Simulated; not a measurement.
# N2Ba4H2Sm2O2Cl2, PBE: a self-consistent calculation at fixed positions

Program: an electronic-structure code (development build), plane waves with its own PAW datasets. The cell is a stack of two films. It was generated, and needn't be a real material.

## Input

Lengths are in Å, energies in eV and positions fractional. Keys for the starting density, mixing and convergence are left out.

```yaml
crystal:
  lattice:
    - [7.120913, 0.017769, 0.049909]
    - [-0.583885, -3.912117, 0.012823]
    - [0.085391, -0.051179, 12.135808]
  atoms:
    - { symbol: "N", position: [0.380948, 0.247215, 0.176037] }
    - { symbol: "N", position: [0.288076, 0.725648, 0.480121] }
    - { symbol: Ba, position: [0.626859, 0.903058, 0.107484] }
    - { symbol: Ba, position: [0.520406, 0.329743, 0.399452] }
    - { symbol: Ba, position: [0.132087, 0.633131, 0.25135] }
    - { symbol: Ba, position: [0.047666, 0.081744, 0.558292] }
    - { symbol: H, position: [0.91812, 0.524234, 0.027594] }
    - { symbol: H, position: [0.825793, 0.97258, 0.334313] }
    - { symbol: Sm, position: [0.859887, 0.994669, 0.865425] }
    - { symbol: Sm, position: [0.548471, 0.483349, 0.702964] }
    - { symbol: O, position: [0.696161, 0.460221, 0.871297] }
    - { symbol: O, position: [0.701372, 0.955613, 0.708526] }
    - { symbol: Cl, position: [0.339082, 0.97309, 0.871599] }
    - { symbol: Cl, position: [0.077163, 0.466431, 0.707059] }
kpoints:
  mp_grid: { grid: [3, 5, 2], shift: [0.0, 0.5, 0.0] }
magnetization:
  spin_polarized: false
scf:
  occupations: { method: fermi_dirac }
  lower_state_search: "off"
hamiltonian:
  pseudopotentials: { kind: paw }
  xc: pbe
basis:
  ecutwfc: 420
```

## Result

- Free energy: -44382.6112 eV per cell, -3170.1865 eV per atom (its zero depends on the PAW datasets)
- Energy extrapolated to zero smearing: -44381.7979 eV per cell
- Valence electrons: 110
- k-points at the start of the run: 16
- Spin: not polarised

Electrons near each atom are the smooth valence density's integral over a sphere (radii in Å: N 1.02, Ba 1.40, H 0.66, Sm 1.40, O 0.95, Cl 1.28). The spheres may overlap, only waves up to 11 Å⁻¹ are summed, and the values aren't ionic charges.

| Atom | Electrons |
|---|---|
| N 1 | 4.57 |
| N 2 | 4.58 |
| Ba 3 | 7.40 |
| Ba 4 | 7.43 |
| Ba 5 | 7.39 |
| Ba 6 | 7.62 |
| H 7 | 0.59 |
| H 8 | 0.60 |
| Sm 9 | 13.77 |
| Sm 10 | 13.87 |
| O 11 | 5.62 |
| O 12 | 5.72 |
| Cl 13 | 6.18 |
| Cl 14 | 6.43 |

Long-wave Fourier components of the smooth valence density, as its integral over the cell times exp(-iG·r), in electrons:

| h k l | d, Å | Re | Im |
|---|---|---|---|
| 0 0 1 | 12.135 | 0.04 | 24.1 |
| 1 0 0 | 7.040 | -9.86 | 9.18 |
| 1 0 1 | 6.130 | -17.6 | 15.7 |
| 0 0 2 | 6.067 | -18.9 | 4.61 |
| 1 0 -1 | 6.050 | 18.0 | 11.9 |
| 1 0 2 | 4.631 | -0.82 | -0.29 |
| 1 0 -2 | 4.562 | 11.1 | -9.25 |
| 0 0 3 | 4.045 | -10.3 | -2.14 |
| 0 1 0 | 3.910 | 2.28 | -0.86 |
| 0 1 1 | 3.731 | 11.0 | 2.95 |
| 0 1 -1 | 3.713 | 8.33 | 0.86 |
| 1 -1 0 | 3.660 | 9.72 | 3.04 |
| 1 0 3 | 3.530 | 1.31 | 22.7 |
| 2 0 0 | 3.520 | 3.11 | -6.70 |

This state isn't known to be the ground state.
